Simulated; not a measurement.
# Ir, r2SCAN with spin-orbit coupling: a self-consistent calculation at fixed positions

Program: an electronic-structure code (development build), plane waves with its own PAW datasets. The cell is a known structure type with other elements put in, at an estimated volume. It was generated, and needn't be a real material.

## Input

Lengths are in Å, energies in eV and positions fractional. Keys for the starting density, mixing and convergence are left out.

```yaml
crystal:
  lattice:
    - [0.0, 1.961192, 1.961192]
    - [1.961192, 0.0, 1.961192]
    - [1.961192, 1.961192, 0.0]
  atoms:
    - { symbol: Ir, position: [0.0, 0.0, 0.0] }
kpoints:
  mp_grid: { grid: [8, 8, 8], shift: [0.0, 0.0, 0.0] }
magnetization:
  noncollinear: true
  spin_orbit: true
scf:
  occupations: { method: cold, width: 0.1765 }
hamiltonian:
  pseudopotentials: { kind: paw_fr }
  xc: r2scan
basis:
  ecutwfc: 500
```

## Result

- Free energy: -11923.8082 eV per cell, -11923.8082 eV per atom (its zero depends on the PAW datasets)
- Energy extrapolated to zero smearing: -11923.8051 eV per cell
- Valence electrons: 17
- k-points at the start of the run: 29
- Spin: spinor wavefunctions, with every site's spin moment under 0.01 μB

Electrons near each atom are the smooth valence density's integral over a sphere (radii in Å: Ir 1.40). The spheres may overlap, only waves up to 11 Å⁻¹ are summed, and the values aren't ionic charges.

| Atom | Electrons |
|---|---|
| Ir 1 | 16.03 |

Long-wave Fourier components of the smooth valence density, as its integral over the cell times exp(-iG·r), in electrons:

| h k l | d, Å | Re | Im |
|---|---|---|---|
| 0 1 0 | 2.265 | 6.96 | 0.00 |
| 1 0 0 | 2.265 | 6.96 | 0.00 |
| 1 1 1 | 2.265 | 6.96 | 0.00 |
| 0 0 1 | 2.265 | 6.96 | 0.00 |
| 0 1 1 | 1.961 | 5.47 | 0.00 |
| 1 0 1 | 1.961 | 5.47 | 0.00 |
| 1 1 0 | 1.961 | 5.47 | 0.00 |
| 1 1 2 | 1.387 | 2.25 | 0.00 |
| 1 2 1 | 1.387 | 2.25 | 0.00 |
| 1 -1 0 | 1.387 | 2.25 | 0.00 |
| 2 1 1 | 1.387 | 2.25 | 0.00 |
| 0 1 -1 | 1.387 | 2.25 | 0.00 |
| 1 0 -1 | 1.387 | 2.25 | 0.00 |
| 1 2 2 | 1.183 | 1.15 | 0.00 |

This state isn't known to be the ground state.
